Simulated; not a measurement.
# TiCe7O16, r2SCAN: a self-consistent calculation at fixed positions

Program: an electronic-structure code (development build), plane waves with its own PAW datasets. The cell is a crystal's, with a point defect. It was generated, and needn't be a real material.

## Input

Lengths are in Å, energies in eV and positions fractional. Keys for the starting density, mixing and convergence are left out.

```yaml
crystal:
  lattice:
    - [0.0, 5.4105733, 5.4105733]
    - [5.4105733, 0.0, 5.4105733]
    - [5.4105733, 5.4105733, 0.0]
  atoms:
    - { symbol: Ti, position: [0.0, 0.0, 0.0], spin: 1.0 }
    - { symbol: Ce, position: [0.0, 0.0, 0.5] }
    - { symbol: Ce, position: [0.0, 0.5, 0.0] }
    - { symbol: Ce, position: [0.0, 0.5, 0.5] }
    - { symbol: Ce, position: [0.5, 0.0, 0.0] }
    - { symbol: Ce, position: [0.5, 0.0, 0.5] }
    - { symbol: Ce, position: [0.5, 0.5, 0.0] }
    - { symbol: Ce, position: [0.5, 0.5, 0.5] }
    - { symbol: O, position: [0.128634919, 0.128634919, 0.128634919] }
    - { symbol: O, position: [0.128634919, 0.128634919, 0.614095244] }
    - { symbol: O, position: [0.128634919, 0.614095244, 0.128634919] }
    - { symbol: O, position: [0.125, 0.625, 0.625] }
    - { symbol: O, position: [0.614095244, 0.128634919, 0.128634919] }
    - { symbol: O, position: [0.625, 0.125, 0.625] }
    - { symbol: O, position: [0.625, 0.625, 0.125] }
    - { symbol: O, position: [0.625, 0.625, 0.625] }
    - { symbol: O, position: [0.375, 0.375, 0.375] }
    - { symbol: O, position: [0.375, 0.375, 0.875] }
    - { symbol: O, position: [0.375, 0.875, 0.375] }
    - { symbol: O, position: [0.385904756, 0.871365081, 0.871365081] }
    - { symbol: O, position: [0.875, 0.375, 0.375] }
    - { symbol: O, position: [0.871365081, 0.385904756, 0.871365081] }
    - { symbol: O, position: [0.871365081, 0.871365081, 0.385904756] }
    - { symbol: O, position: [0.871365081, 0.871365081, 0.871365081] }
kpoints:
  mp_grid: { grid: [3, 3, 3], shift: [0.0, 0.0, 0.0] }
magnetization:
  spin_polarized: true
scf:
  occupations: { method: gaussian, width: 0.0316 }
hamiltonian:
  pseudopotentials: { kind: paw }
  xc: r2scan
basis:
  ecutwfc: 500
total_charge: -1
```

## Result

- Free energy: -57759.9688 eV per cell, -2406.6654 eV per atom (its zero depends on the PAW datasets)
- Energy extrapolated to zero smearing: -57759.9688 eV per cell
- Valence electrons: 193
- k-points at the start of the run: 14 (the crystal's symmetry wasn't imposed)
- Spin: collinear
- Total spin moment of the cell: about 1.0 μB

Electrons near each atom are the smooth valence density's integral over a sphere (radii in Å: Ti 1.40, Ce 1.40, O 0.95). The spheres may overlap, only waves up to 11 Å⁻¹ are summed, and the values aren't ionic charges. The spin moments are the program's own, from other spheres that don't overlap.

| Atom | Electrons | Spin moment, μB |
|---|---|---|
| Ti 1 | 10.33 | 0.84 |
| Ce 2 | 9.45 | 0.00 |
| Ce 3 | 9.46 | 0.02 |
| Ce 4 | 9.46 | 0.02 |
| Ce 5 | 9.46 | 0.02 |
| Ce 6 | 9.46 | 0.02 |
| Ce 7 | 9.45 | 0.00 |
| Ce 8 | 9.44 | 0.00 |
| O 9 | 5.72 | -0.01 |
| O 10 | 5.72 | -0.01 |
| O 11 | 5.72 | -0.01 |
| O 12 | 5.75 | 0.00 |
| O 13 | 5.72 | -0.01 |
| O 14 | 5.75 | 0.00 |
| O 15 | 5.75 | 0.00 |
| O 16 | 5.75 | 0.00 |
| O 17 | 5.75 | 0.00 |
| O 18 | 5.75 | 0.00 |
| O 19 | 5.75 | 0.00 |
| O 20 | 5.72 | -0.01 |
| O 21 | 5.75 | 0.00 |
| O 22 | 5.72 | -0.01 |
| O 23 | 5.72 | -0.01 |
| O 24 | 5.72 | -0.01 |

Long-wave Fourier components of the smooth valence density, as its integral over the cell times exp(-iG·r), in electrons:

| h k l | d, Å | Re | Im |
|---|---|---|---|
| 0 0 1 | 6.248 | -0.08 | 0.00 |
| 0 1 0 | 6.248 | -0.08 | 0.00 |
| 1 0 0 | 6.248 | -0.08 | 0.00 |
| 1 1 1 | 6.248 | -0.08 | 0.00 |
| 0 1 1 | 5.411 | -0.80 | 0.00 |
| 1 0 1 | 5.411 | -0.80 | 0.00 |
| 1 1 0 | 5.411 | -0.77 | 0.00 |
| 0 1 -1 | 3.826 | 2.11 | 0.00 |
| 1 0 -1 | 3.826 | 2.11 | 0.00 |
| 1 1 2 | 3.826 | 2.04 | 0.00 |
| 1 2 1 | 3.826 | 2.11 | 0.00 |
| 1 -1 0 | 3.826 | 2.04 | 0.00 |
| 2 1 1 | 3.826 | 2.11 | 0.00 |
| 0 1 2 | 3.263 | 2.15 | 0.00 |

This state isn't known to be the ground state. An open f shell has many self-consistent states, and a run often ends in a higher one.
